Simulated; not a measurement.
# P8Sr2, revPBE: a self-consistent calculation at fixed positions

Program: an electronic-structure code (development build), plane waves with its own PAW datasets. The cell is a crystal's, with a point defect. It was generated, and needn't be a real material.

## Input

Lengths are in Å, energies in eV and positions fractional. Keys for the starting density, mixing and convergence are left out.

```yaml
crystal:
  lattice:
    - [5.63932, 0.122572, 0.001189]
    - [2.691506, -6.090969, -0.022494]
    - [2.24461, 0.025747, -6.048153]
  atoms:
    - { symbol: P, position: [0.500329, 0.581592, 0.826931] }
    - { symbol: P, position: [0.900427, 0.559852, 0.672963] }
    - { symbol: P, position: [0.513623, 0.406866, 0.154859] }
    - { symbol: Sr, position: [0.067062, 0.435296, 0.293516] }
    - { symbol: Sr, position: [0.070539, 0.87821, 0.748306] }
    - { symbol: P, position: [0.891684, 0.131478, 0.263476] }
    - { symbol: P, position: [0.410291, 0.816718, 0.364196] }
    - { symbol: P, position: [0.801746, 0.81805, 0.193259] }
    - { symbol: P, position: [0.667632, 0.177215, 0.665806] }
    - { symbol: P, position: [0.233592, 0.196065, 0.823913] }
kpoints:
  mp_grid: { grid: [4, 3, 3], shift: [0.0, 0.5, 0.5] }
magnetization:
  spin_polarized: false
scf:
  occupations: { method: fermi_dirac }
  lower_state_search: "off"
hamiltonian:
  pseudopotentials: { kind: paw }
  xc: revpbe
total_charge: 2
basis:
  ecutwfc: 420
```

## Result

- Free energy: -13171.8156 eV per cell, -1317.1816 eV per atom (its zero depends on the PAW datasets)
- Energy extrapolated to zero smearing: -13171.7336 eV per cell
- Valence electrons: 58
- k-points at the start of the run: 19
- Spin: not polarised

Electrons near each atom are the smooth valence density's integral over a sphere (radii in Å: P 1.39, Sr 1.40). The spheres may overlap, only waves up to 11 Å⁻¹ are summed, and the values aren't ionic charges.

| Atom | Electrons |
|---|---|
| P 1 | 4.58 |
| P 2 | 4.58 |
| P 3 | 4.44 |
| Sr 4 | 8.54 |
| Sr 5 | 8.39 |
| P 6 | 4.27 |
| P 7 | 4.35 |
| P 8 | 4.56 |
| P 9 | 4.36 |
| P 10 | 4.19 |

Long-wave Fourier components of the smooth valence density, as its integral over the cell times exp(-iG·r), in electrons:

| h k l | d, Å | Re | Im |
|---|---|---|---|
| 0 1 0 | 6.148 | -3.00 | 0.69 |
| 0 0 1 | 6.048 | -1.83 | 0.42 |
| 1 0 0 | 4.931 | 8.56 | -0.66 |
| 1 1 0 | 4.781 | 2.22 | 1.33 |
| 1 0 1 | 4.618 | -0.62 | -0.88 |
| 1 1 1 | 4.512 | 1.89 | 9.53 |
| 0 1 1 | 4.328 | -3.86 | 5.11 |
| 0 1 -1 | 4.295 | 2.97 | -6.54 |
| 1 0 -1 | 3.333 | -4.21 | -0.39 |
| 1 -1 0 | 3.307 | 1.08 | -0.29 |
| 1 1 -1 | 3.278 | 2.30 | -5.83 |
| 1 -1 1 | 3.201 | 18.0 | 2.24 |
| 1 2 0 | 3.174 | 8.63 | 4.15 |
| 1 2 1 | 3.097 | -15.0 | -0.53 |

This state isn't known to be the ground state.
